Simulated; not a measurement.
# CPNH4, PBE: a self-consistent calculation at fixed positions

Program: an electronic-structure code (development build), plane waves with its own PAW datasets. The system is an isolated atom, molecule or cluster in a periodic box.

## Input

Lengths are in Å, energies in eV and positions fractional. Keys for the starting density, mixing and convergence are left out.

```yaml
crystal:
  lattice:
    - [15.936815, 0.0, 0.0]
    - [0.0, 14.337224, 0.0]
    - [0.0, 0.0, 12.99487]
  atoms:
    - { symbol: C, position: [0.555170308, 0.481325019, 0.514741515] }
    - { symbol: P, position: [0.498610676, 0.567113371, 0.541031894] }
    - { symbol: "N", position: [0.38752843, 0.561860601, 0.535359411] }
    - { symbol: H, position: [0.52858371, 0.415996223, 0.496133967] }
    - { symbol: H, position: [0.625757643, 0.483660792, 0.519038122] }
    - { symbol: H, position: [0.374242357, 0.491401789, 0.535542536] }
    - { symbol: H, position: [0.375292401, 0.584003777, 0.458968106] }
kpoints:
  mp_grid: { grid: [1, 1, 1], shift: [0.0, 0.0, 0.0] }
magnetization:
  spin_polarized: false
scf:
  occupations: { method: fermi_dirac }
  lower_state_search: "off"
hamiltonian:
  pseudopotentials: { kind: paw }
  xc: pbe
basis:
  ecutwfc: 420
```

## Result

- Free energy: -1453.1631 eV per cell, -207.5947 eV per atom (its zero depends on the PAW datasets)
- Energy extrapolated to zero smearing: -1453.1631 eV per cell
- Valence electrons: 18
- k-points at the start of the run: 1
- Spin: not polarised

Electrons near each atom are the smooth valence density's integral over a sphere (radii in Å: C 1.06, P 1.39, N 1.02, H 0.66). The spheres may overlap, only waves up to 11 Å⁻¹ are summed, and the values aren't ionic charges.

| Atom | Electrons |
|---|---|
| C 1 | 4.48 |
| P 2 | 5.53 |
| N 3 | 5.28 |
| H 4 | 0.90 |
| H 5 | 0.80 |
| H 6 | 0.94 |
| H 7 | 0.88 |

Long-wave Fourier components of the smooth valence density, as its integral over the cell times exp(-iG·r), in electrons:

| h k l | d, Å | Re | Im |
|---|---|---|---|
| 1 0 0 | 15.937 | -15.3 | -2.38 |
| 0 1 0 | 14.337 | -16.4 | 3.35 |
| 0 0 1 | 12.995 | -17.0 | 2.82 |
| 1 1 0 | 10.659 | 15.8 | -0.68 |
| 1 -1 0 | 10.659 | 12.1 | 4.78 |
| 1 0 1 | 10.071 | 15.0 | -0.19 |
| 1 0 -1 | 10.071 | 13.9 | 4.65 |
| 0 1 1 | 9.628 | 14.7 | -5.63 |
| 0 1 -1 | 9.628 | 16.3 | -0.53 |
| 1 1 1 | 8.241 | -14.7 | 2.99 |
| 1 1 -1 | 8.241 | -15.1 | -1.84 |
| 1 -1 1 | 8.241 | -12.6 | -2.49 |
| 1 -1 -1 | 8.241 | -10.2 | -6.35 |
| 2 0 0 | 7.968 | 8.84 | 2.82 |

This state isn't known to be the ground state.
